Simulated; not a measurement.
# As2CaZn2, r2SCAN: a self-consistent calculation at fixed positions

Program: an electronic-structure code (development build), plane waves with its own PAW datasets. The cell is strained, with displaced atoms. It was generated, and needn't be a real material.

## Input

Lengths are in Å, energies in eV and positions fractional. Keys for the starting density, mixing and convergence are left out.

```yaml
crystal:
  lattice:
    - [4.078346, -0.010424, -0.019093]
    - [-2.048201, 3.503893, 0.010515]
    - [-0.032158, 0.001884, 6.876859]
  atoms:
    - { symbol: As, position: [0.346324, 0.683254, 0.250832] }
    - { symbol: As, position: [0.699417, 0.347655, 0.713219] }
    - { symbol: Ca, position: [0.020669, 0.96828, 0.971623] }
    - { symbol: Zn, position: [0.284959, 0.617638, 0.609322] }
    - { symbol: Zn, position: [0.728062, 0.397711, 0.370898] }
kpoints:
  mp_grid: { grid: [5, 5, 3], shift: [0.0, 0.5, 0.5] }
magnetization:
  spin_polarized: false
scf:
  occupations: { method: gaussian, width: 0.1077 }
  lower_state_search: "off"
hamiltonian:
  pseudopotentials: { kind: paw }
  xc: r2scan
basis:
  ecutwfc: 500
```

## Result

- Free energy: -18205.4007 eV per cell, -3641.0801 eV per atom (its zero depends on the PAW datasets)
- Energy extrapolated to zero smearing: -18205.4007 eV per cell
- Valence electrons: 64
- k-points at the start of the run: 38
- Spin: not polarised

Electrons near each atom are the smooth valence density's integral over a sphere (radii in Å: As 1.40, Ca 1.40, Zn 1.40). The spheres may overlap, only waves up to 11 Å⁻¹ are summed, and the values aren't ionic charges.

| Atom | Electrons |
|---|---|
| As 1 | 14.38 |
| As 2 | 14.54 |
| Ca 3 | 8.47 |
| Zn 4 | 11.60 |
| Zn 5 | 11.55 |

Long-wave Fourier components of the smooth valence density, as the integral over the cell of the density times exp(-iG·r), in electrons:

| h k l | d, Å | Re | Im |
|---|---|---|---|
| 0 0 1 | 6.877 | -10.9 | 0.12 |
| 1 -1 0 | 3.531 | -15.5 | -1.55 |
| 1 0 0 | 3.516 | -6.81 | 0.76 |
| 0 1 0 | 3.499 | -18.8 | 2.99 |
| 0 0 2 | 3.438 | -13.8 | -2.45 |
| 1 -1 -1 | 3.152 | 5.85 | -1.21 |
| 1 0 -1 | 3.140 | 15.3 | -5.81 |
| 1 -1 1 | 3.131 | 20.2 | 0.07 |
| 1 0 1 | 3.120 | 2.08 | 1.10 |
| 0 1 1 | 3.119 | 26.7 | 2.45 |
| 0 1 -1 | 3.118 | 6.47 | 1.75 |
| 1 -1 -2 | 2.474 | 2.53 | -4.86 |
| 1 0 -2 | 2.468 | 22.1 | -5.99 |
| 1 -1 2 | 2.453 | 22.9 | 2.89 |

This state isn't known to be the ground state.
